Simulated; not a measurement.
# Ho2Ga6, r2SCAN: a self-consistent calculation at fixed positions

Program: an electronic-structure code (development build), plane waves with its own PAW datasets. The cell is strained, with displaced atoms. It was generated, and needn't be a real material.

## Input

Lengths are in Å, energies in eV and positions fractional. Keys for the starting density, mixing and convergence are left out.

```yaml
crystal:
  lattice:
    - [4.267026, -0.131864, -4.201393]
    - [-0.028375, 4.405066, 0.10349]
    - [4.273447, 0.075115, 4.207814]
  atoms:
    - { symbol: Ho, position: [0.00011, 0.989627, 0.977244] }
    - { symbol: Ho, position: [0.520139, 0.928393, 0.487652] }
    - { symbol: Ga, position: [0.233174, 0.543317, 0.807396] }
    - { symbol: Ga, position: [0.734472, 0.444199, 0.241216] }
    - { symbol: Ga, position: [0.974918, 0.976311, 0.512995] }
    - { symbol: Ga, position: [0.44533, 0.029998, 0.001114] }
    - { symbol: Ga, position: [0.256223, 0.565775, 0.356033] }
    - { symbol: Ga, position: [0.742791, 0.510649, 0.72094] }
kpoints:
  mp_grid: { grid: [3, 4, 3], shift: [0.0, 0.0, 0.0] }
magnetization:
  spin_polarized: false
scf:
  occupations: { method: fermi_dirac, width: 0.0819 }
  lower_state_search: standard
hamiltonian:
  pseudopotentials: { kind: paw }
  xc: r2scan
basis:
  ecutwfc: 500
```

## Result

- Free energy: -45398.7933 eV per cell, -5674.8492 eV per atom (its zero depends on the PAW datasets)
- Energy extrapolated to zero smearing: -45398.5146 eV per cell
- Valence electrons: 120
- k-points at the start of the run: 19
- Spin: not polarised

Electrons near each atom are the smooth valence density's integral over a sphere (radii in Å: Ho 1.40, Ga 1.40). The spheres may overlap, only waves up to 11 Å⁻¹ are summed, and the values aren't ionic charges.

| Atom | Electrons |
|---|---|
| Ho 1 | 19.05 |
| Ho 2 | 19.21 |
| Ga 3 | 12.06 |
| Ga 4 | 11.92 |
| Ga 5 | 12.08 |
| Ga 6 | 11.97 |
| Ga 7 | 12.11 |
| Ga 8 | 12.01 |

Long-wave Fourier components of the smooth valence density, as its integral over the cell times exp(-iG·r), in electrons:

| h k l | d, Å | Re | Im |
|---|---|---|---|
| 0 0 1 | 5.995 | -4.68 | 3.64 |
| 1 0 0 | 5.983 | -0.23 | 0.23 |
| 0 1 0 | 4.401 | 11.8 | 12.2 |
| 1 0 1 | 4.270 | 14.5 | 0.64 |
| 1 0 -1 | 4.201 | 11.0 | -12.4 |
| 1 -1 0 | 3.621 | -4.88 | 1.35 |
| 0 1 1 | 3.591 | 1.66 | -11.2 |
| 0 1 -1 | 3.506 | 7.94 | -10.3 |
| 1 1 0 | 3.474 | 10.4 | -2.56 |
| 1 -1 -1 | 3.115 | 9.05 | -21.0 |
| 1 -1 1 | 3.085 | 7.98 | -7.85 |
| 1 1 1 | 3.045 | 4.92 | -1.82 |
| 0 0 2 | 2.998 | 17.9 | 14.9 |
| 2 0 0 | 2.992 | 6.22 | 1.40 |

This state isn't known to be the ground state.
